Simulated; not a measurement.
# PtSnHf, PBE: a self-consistent calculation at fixed positions

Program: an electronic-structure code (development build), plane waves with its own PAW datasets. The cell is a slab in vacuum. It was generated, and needn't be a real material.

## Input

Lengths are in Å, energies in eV and positions fractional. Keys for the starting density, mixing and convergence are left out.

```yaml
crystal:
  lattice:
    - [4.576914, 0.0, 0.0]
    - [0.051852, 4.489195, 0.0]
    - [0.0, 0.0, 14.144356]
  atoms:
    - { symbol: Pt, position: [0.131789, 0.903798, 0.170945] }
    - { symbol: Sn, position: [0.644689, 0.319917, 0.16876] }
    - { symbol: Hf, position: [0.139433, 0.355037, 0.059957] }
kpoints:
  mp_grid: { grid: [4, 4, 1], shift: [0.5, 0.0, 0.0] }
magnetization:
  spin_polarized: false
scf:
  occupations: { method: fermi_dirac }
  lower_state_search: "off"
hamiltonian:
  pseudopotentials: { kind: paw }
  xc: pbe
basis:
  ecutwfc: 420
```

## Result

- Free energy: -34266.1182 eV per cell, -11422.0394 eV per atom (its zero depends on the PAW datasets)
- Energy extrapolated to zero smearing: -34266.0686 eV per cell
- Valence electrons: 58
- k-points at the start of the run: 8
- Spin: not polarised

Electrons near each atom are the smooth valence density's integral over a sphere (radii in Å: Pt 1.40, Sn 1.40, Hf 1.40). The spheres may overlap, only waves up to 11 Å⁻¹ are summed, and the values aren't ionic charges.

| Atom | Electrons |
|---|---|
| Pt 1 | 16.84 |
| Sn 2 | 12.25 |
| Hf 3 | 23.91 |

Long-wave Fourier components of the smooth valence density, as its integral over the cell times exp(-iG·r), in electrons:

| h k l | d, Å | Re | Im |
|---|---|---|---|
| 0 0 1 | 14.144 | 38.6 | -36.7 |
| 0 0 2 | 7.072 | 1.86 | -40.7 |
| 0 0 3 | 4.715 | -16.3 | -18.2 |
| 1 0 0 | 4.577 | 16.6 | -18.3 |
| 0 1 0 | 4.489 | -5.72 | -18.3 |
| 1 0 1 | 4.354 | 5.86 | -23.4 |
| 1 0 -1 | 4.354 | 21.5 | -7.97 |
| 0 1 1 | 4.279 | -15.8 | -17.5 |
| 0 1 -1 | 4.279 | -1.10 | -14.6 |
| 1 0 2 | 3.842 | -4.61 | -20.8 |
| 1 0 -2 | 3.842 | 19.5 | 1.38 |
| 0 1 2 | 3.790 | -24.4 | -7.86 |
| 0 1 -2 | 3.790 | -0.39 | -13.6 |
| 0 0 4 | 3.536 | -8.38 | 0.26 |

This state isn't known to be the ground state.
